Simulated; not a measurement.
# P2Fe2K2, a composed functional: a self-consistent calculation at fixed positions

Program: an electronic-structure code (development build), plane waves with its own PAW datasets. The cell is a known structure type with other elements put in, then strained and with its atoms displaced. It was generated, and needn't be a real material.

## Input

Lengths are in Å, energies in eV and positions fractional. Keys for the starting density, mixing and convergence are left out.

```yaml
crystal:
  lattice:
    - [2.055687, 3.511112, 0.143552]
    - [-2.123545, 3.55029, -0.005877]
    - [0.370467, 0.197065, 9.975578]
  atoms:
    - { symbol: P, position: [0.249882, 0.374667, 0.266649] }
    - { symbol: P, position: [0.718505, 0.726544, 0.752206] }
    - { symbol: Fe, position: [0.275628, 0.388546, 0.763268] }
    - { symbol: Fe, position: [0.582974, 0.685505, 0.200092] }
    - { symbol: K, position: [0.060257, 0.947198, 0.999889] }
    - { symbol: K, position: [0.057091, 0.934961, 0.499616] }
kpoints:
  mp_grid: { grid: [5, 5, 2], shift: [0.0, 0.5, 0.0] }
magnetization:
  spin_polarized: false
scf:
  occupations: { method: fermi_dirac }
  lower_state_search: "off"
hamiltonian:
  pseudopotentials: { kind: paw }
  xc: { exchange: pbe, correlation: pbe }
basis:
  ecutwfc: 420
```

## Result

- Free energy: -13545.1674 eV per cell, -2257.5279 eV per atom (its zero depends on the PAW datasets)
- Energy extrapolated to zero smearing: -13544.9980 eV per cell
- Valence electrons: 60
- k-points at the start of the run: 26
- Spin: not polarised

Electrons near each atom are the smooth valence density's integral over a sphere (radii in Å: P 1.39, Fe 1.40, K 1.40). The spheres may overlap, only waves up to 11 Å⁻¹ are summed, and the values aren't ionic charges.

| Atom | Electrons |
|---|---|
| P 1 | 4.37 |
| P 2 | 4.70 |
| Fe 3 | 15.67 |
| Fe 4 | 15.37 |
| K 5 | 7.91 |
| K 6 | 7.87 |

Long-wave Fourier components of the smooth valence density, as its integral over the cell times exp(-iG·r), in electrons:

| h k l | d, Å | Re | Im |
|---|---|---|---|
| 0 0 1 | 9.950 | 5.64 | 0.71 |
| 0 0 2 | 4.975 | -18.2 | -4.99 |
| 0 1 0 | 3.624 | -5.82 | 8.40 |
| 1 0 0 | 3.557 | -2.33 | -10.4 |
| 1 1 0 | 3.528 | -0.32 | -0.76 |
| 0 1 -1 | 3.453 | -16.6 | 6.10 |
| 1 0 1 | 3.441 | 9.85 | 8.87 |
| 1 1 1 | 3.368 | -20.4 | -9.06 |
| 0 1 1 | 3.359 | 12.7 | -0.93 |
| 0 0 3 | 3.317 | -12.0 | -4.65 |
| 1 1 -1 | 3.284 | 18.6 | 1.92 |
| 1 0 -1 | 3.265 | -16.7 | -6.65 |
| 1 0 2 | 3.014 | 25.1 | 8.43 |
| 0 1 -2 | 2.991 | 15.6 | 0.84 |

This state isn't known to be the ground state.
